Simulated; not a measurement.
# Sb4Cu2Gd2Rh, r2SCAN: a self-consistent calculation at fixed positions

Program: an electronic-structure code (development build), plane waves with its own PAW datasets. The cell is a crystal's, with a point defect. It was generated, and needn't be a real material.

## Input

Lengths are in Å, energies in eV and positions fractional. Keys for the starting density, mixing and convergence are left out.

```yaml
crystal:
  lattice:
    - [4.33843, -0.000332, 0.000135]
    - [-0.000332, 4.339162, -0.000249]
    - [0.000343, -0.000631, 11.011684]
  atoms:
    - { symbol: Sb, position: [0.245083, 0.242209, 0.661623] }
    - { symbol: Sb, position: [0.758165, 0.748847, 0.347286] }
    - { symbol: Cu, position: [0.748391, 0.237829, 0.498695] }
    - { symbol: Cu, position: [0.245972, 0.744297, 0.502622] }
    - { symbol: Gd, position: [0.240584, 0.246351, 0.237286] }
    - { symbol: Gd, position: [0.751832, 0.752725, 0.760679] }
    - { symbol: Sb, position: [0.745401, 0.238753, 0.000645] }
    - { symbol: Sb, position: [0.244557, 0.751421, 0.00222] }
    - { symbol: Rh, position: [0.223846, 0.171136, 0.885729] }
kpoints:
  mp_grid: { grid: [4, 4, 2], shift: [0.5, 0.5, 0.0] }
magnetization:
  spin_polarized: false
scf:
  occupations: { method: fermi_dirac }
  lower_state_search: standard
hamiltonian:
  pseudopotentials: { kind: paw }
  xc: r2scan
basis:
  ecutwfc: 500
```

## Result

- Free energy: -64355.5556 eV per cell, -7150.6173 eV per atom (its zero depends on the PAW datasets)
- Energy extrapolated to zero smearing: -64355.4069 eV per cell
- Valence electrons: 151
- k-points at the start of the run: 16
- Spin: not polarised

Electrons near each atom are the smooth valence density's integral over a sphere (radii in Å: Sb 1.40, Cu 1.40, Gd 1.40, Rh 1.40). The spheres may overlap, only waves up to 11 Å⁻¹ are summed, and the values aren't ionic charges.

| Atom | Electrons |
|---|---|
| Sb 1 | 13.25 |
| Sb 2 | 13.17 |
| Cu 3 | 18.33 |
| Cu 4 | 18.33 |
| Gd 5 | 15.76 |
| Gd 6 | 15.80 |
| Sb 7 | 13.35 |
| Sb 8 | 13.47 |
| Rh 9 | 16.93 |

Long-wave Fourier components of the smooth valence density, as its integral over the cell times exp(-iG·r), in electrons:

| h k l | d, Å | Re | Im |
|---|---|---|---|
| 0 0 1 | 11.012 | -9.47 | 11.1 |
| 0 0 2 | 5.506 | 22.5 | 14.0 |
| 0 1 0 | 4.339 | 9.04 | -11.7 |
| 1 0 0 | 4.338 | 4.42 | -13.2 |
| 0 1 -1 | 4.037 | 4.86 | -13.9 |
| 0 1 1 | 4.037 | 4.53 | -4.80 |
| 1 0 1 | 4.037 | 2.38 | -9.73 |
| 1 0 -1 | 4.036 | -0.40 | -11.0 |
| 0 0 3 | 3.671 | -3.00 | 8.35 |
| 0 1 -2 | 3.408 | 11.6 | -5.61 |
| 0 1 2 | 3.408 | -8.63 | 4.73 |
| 1 0 2 | 3.408 | -11.3 | 1.42 |
| 1 0 -2 | 3.408 | 10.2 | -2.67 |
| 1 -1 0 | 3.068 | 2.27 | -2.73 |

This state isn't known to be the ground state.
